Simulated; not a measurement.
# NdO3, PBE: a self-consistent calculation at fixed positions

Program: an electronic-structure code (development build), plane waves with its own PAW datasets. The system is an isolated atom, molecule or cluster in a periodic box.

## Input

Lengths are in Å, energies in eV and positions fractional. Keys for the starting density, mixing and convergence are left out.

```yaml
crystal:
  lattice:
    - [15.593696, 0.0, 0.0]
    - [0.0, 15.593696, 0.0]
    - [0.0, 0.0, 15.593696]
  atoms:
    - { symbol: Nd, position: [0.5, 0.5, 0.5], spin: 3 }
    - { symbol: O, position: [0.649851413, 0.5, 0.5] }
    - { symbol: O, position: [0.425074294, 0.62977513, 0.5] }
    - { symbol: O, position: [0.425074294, 0.37022487, 0.5] }
kpoints:
  mp_grid: { grid: [1, 1, 1], shift: [0.0, 0.0, 0.0] }
magnetization:
  spin_polarized: true
scf:
  occupations: { method: fermi_dirac }
hamiltonian:
  pseudopotentials: { kind: paw }
  xc: pbe
basis:
  ecutwfc: 420
```

## Result

- Free energy: -9026.6947 eV per cell, -2256.6737 eV per atom (its zero depends on the PAW datasets)
- Energy extrapolated to zero smearing: -9026.6354 eV per cell
- Valence electrons: 32
- k-points at the start of the run: 1 (the crystal's symmetry wasn't imposed)
- Spin: collinear
- Total spin moment of the cell: about 0.0 μB

Electrons near each atom are the smooth valence density's integral over a sphere (radii in Å: Nd 1.40, O 0.95). The spheres may overlap, only waves up to 11 Å⁻¹ are summed, and the values aren't ionic charges. The spin moments are the program's own, from other spheres that don't overlap.

| Atom | Electrons | Spin moment, μB |
|---|---|---|
| Nd 1 | 11.49 | 2.91 |
| O 2 | 5.29 | -0.96 |
| O 3 | 5.29 | -0.96 |
| O 4 | 5.29 | -0.96 |

Long-wave Fourier components of the smooth valence density, as its integral over the cell times exp(-iG·r), in electrons:

| h k l | d, Å | Re | Im |
|---|---|---|---|
| 0 0 1 | 15.594 | -31.4 | 0.00 |
| 0 1 0 | 15.594 | -27.4 | 0.00 |
| 1 0 0 | 15.594 | -27.4 | -0.63 |
| 0 1 1 | 11.026 | 26.8 | 0.00 |
| 0 1 -1 | 11.026 | 26.8 | 0.00 |
| 1 0 1 | 11.026 | 26.8 | 0.62 |
| 1 0 -1 | 11.026 | 26.8 | 0.62 |
| 1 1 0 | 11.026 | 23.3 | -1.17 |
| 1 -1 0 | 11.026 | 23.3 | -1.17 |
| 1 1 1 | 9.003 | -22.9 | 1.15 |
| 1 1 -1 | 9.003 | -22.9 | 1.15 |
| 1 -1 1 | 9.003 | -22.9 | 1.15 |
| 1 -1 -1 | 9.003 | -22.9 | 1.15 |
| 0 0 2 | 7.797 | 29.7 | 0.00 |

This state isn't known to be the ground state.
